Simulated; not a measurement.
# Hf4Sn4Pd4, r2SCAN with spin-orbit coupling: a self-consistent calculation at fixed positions

Program: an electronic-structure code (development build), plane waves with its own PAW datasets. The cell is a known structure type with other elements put in, at an estimated volume. It was generated, and needn't be a real material.

## Input

Lengths are in Å, energies in eV and positions fractional. Keys for the starting density, mixing and convergence are left out.

```yaml
crystal:
  lattice:
    - [7.071946, 0.0, 0.0]
    - [0.0, 4.169973, 0.0]
    - [0.0, 0.0, 8.142964]
  atoms:
    - { symbol: Hf, position: [0.0274, 0.25, 0.1815] }
    - { symbol: Hf, position: [0.4726, 0.75, 0.6815] }
    - { symbol: Hf, position: [0.5274, 0.25, 0.3185] }
    - { symbol: Hf, position: [0.9726, 0.75, 0.8185] }
    - { symbol: Sn, position: [0.7645, 0.25, 0.6312] }
    - { symbol: Sn, position: [0.7355, 0.75, 0.1312] }
    - { symbol: Sn, position: [0.2645, 0.25, 0.8688] }
    - { symbol: Sn, position: [0.2355, 0.75, 0.3688] }
    - { symbol: Pd, position: [0.1426, 0.25, 0.559] }
    - { symbol: Pd, position: [0.3574, 0.75, 0.059] }
    - { symbol: Pd, position: [0.6426, 0.25, 0.941] }
    - { symbol: Pd, position: [0.8574, 0.75, 0.441] }
kpoints:
  mp_grid: { grid: [3, 4, 3], shift: [0.0, 0.0, 0.5] }
magnetization:
  noncollinear: true
  spin_orbit: true
scf:
  occupations: { method: cold, width: 0.0914 }
hamiltonian:
  pseudopotentials: { kind: paw_fr }
  xc: r2scan
basis:
  ecutwfc: 500
```

## Result

- Free energy: -114864.4412 eV per cell, -9572.0368 eV per atom (its zero depends on the PAW datasets)
- Energy extrapolated to zero smearing: -114864.4408 eV per cell
- Valence electrons: 232
- k-points at the start of the run: 12
- Spin: spinor wavefunctions, with every site's spin moment under 0.01 μB

Electrons near each atom are the smooth valence density's integral over a sphere (radii in Å: Hf 1.40, Sn 1.40, Pd 1.40). The spheres may overlap, only waves up to 11 Å⁻¹ are summed, and the values aren't ionic charges.

| Atom | Electrons |
|---|---|
| Hf 1 | 23.75 |
| Hf 2 | 23.75 |
| Hf 3 | 23.75 |
| Hf 4 | 23.75 |
| Sn 5 | 12.58 |
| Sn 6 | 12.58 |
| Sn 7 | 12.58 |
| Sn 8 | 12.58 |
| Pd 9 | 17.41 |
| Pd 10 | 17.41 |
| Pd 11 | 17.41 |
| Pd 12 | 17.41 |

Long-wave Fourier components of the smooth valence density, as the integral over the cell of the density times exp(-iG·r), in electrons:

| h k l | d, Å | Re | Im |
|---|---|---|---|
| 1 0 1 | 5.339 | -2.21 | 0.00 |
| 1 0 -1 | 5.339 | -2.21 | 0.00 |
| 0 0 2 | 4.072 | -14.7 | 0.00 |
| 0 1 1 | 3.712 | -23.3 | 0.00 |
| 0 1 -1 | 3.712 | 23.3 | 0.00 |
| 2 0 0 | 3.536 | 23.7 | 0.00 |
| 1 0 2 | 3.529 | -0.53 | 0.00 |
| 1 0 -2 | 3.529 | 0.53 | 0.00 |
| 1 1 1 | 3.287 | 7.35 | 0.00 |
| 1 1 -1 | 3.287 | 7.35 | 0.00 |
| 1 -1 1 | 3.287 | -7.35 | 0.00 |
| 1 -1 -1 | 3.287 | -7.35 | 0.00 |
| 2 0 1 | 3.243 | -9.42 | 0.00 |
| 2 0 -1 | 3.243 | 9.42 | 0.00 |

This state isn't known to be the ground state.
